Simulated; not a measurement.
# YbRe2Si2, PBE: a self-consistent calculation at fixed positions

Program: an electronic-structure code (development build), plane waves with its own PAW datasets. The cell is a known structure type with other elements put in, at an estimated volume. It was generated, and needn't be a real material.

## Input

Lengths are in Å, energies in eV and positions fractional. Keys for the starting density, mixing and convergence are left out.

```yaml
crystal:
  lattice:
    - [0.0, 4.1984, 0.0]
    - [4.1984, 0.0, 0.0]
    - [2.0992, 2.0992, -4.905138]
  atoms:
    - { symbol: Yb, position: [0.0, 0.0, 0.0] }
    - { symbol: Re, position: [0.75, 0.25, 0.5] }
    - { symbol: Re, position: [0.25, 0.75, 0.5] }
    - { symbol: Si, position: [0.375, 0.375, 0.25] }
    - { symbol: Si, position: [0.625, 0.625, 0.75] }
kpoints:
  mp_grid: { grid: [5, 5, 4], shift: [0.5, 0.5, 0.0] }
magnetization:
  spin_polarized: false
scf:
  occupations: { method: gaussian, width: 0.1419 }
  lower_state_search: "off"
hamiltonian:
  pseudopotentials: { kind: paw }
  xc: pbe
basis:
  ecutwfc: 420
```

## Result

- Free energy: -36804.3629 eV per cell, -7360.8726 eV per atom (its zero depends on the PAW datasets)
- Energy extrapolated to zero smearing: -36804.3269 eV per cell
- Valence electrons: 62
- k-points at the start of the run: 33
- Spin: not polarised

Electrons near each atom are the smooth valence density's integral over a sphere (radii in Å: Yb 1.40, Re 1.40, Si 1.40). The spheres may overlap, only waves up to 11 Å⁻¹ are summed, and the values aren't ionic charges.

| Atom | Electrons |
|---|---|
| Yb 1 | 22.03 |
| Re 2 | 13.85 |
| Re 3 | 13.85 |
| Si 4 | 4.04 |
| Si 5 | 4.04 |

Long-wave Fourier components of the smooth valence density, as its integral over the cell times exp(-iG·r), in electrons:

| h k l | d, Å | Re | Im |
|---|---|---|---|
| 0 0 1 | 4.905 | -3.41 | 0.00 |
| 0 1 0 | 3.860 | 16.0 | 0.00 |
| 0 1 1 | 3.860 | 16.0 | 0.00 |
| 1 0 0 | 3.860 | 16.0 | 0.00 |
| 1 0 1 | 3.860 | 16.0 | 0.00 |
| 1 1 1 | 2.969 | 2.20 | 0.00 |
| 1 -1 0 | 2.969 | 2.19 | 0.00 |
| 0 1 2 | 2.580 | 15.8 | 0.00 |
| 0 1 -1 | 2.580 | 15.8 | 0.00 |
| 1 0 2 | 2.580 | 15.8 | 0.00 |
| 1 0 -1 | 2.580 | 15.8 | 0.00 |
| 1 1 0 | 2.540 | 28.0 | 0.00 |
| 1 1 2 | 2.540 | 28.0 | 0.00 |
| 1 -1 1 | 2.540 | 28.0 | 0.00 |

This state isn't known to be the ground state.
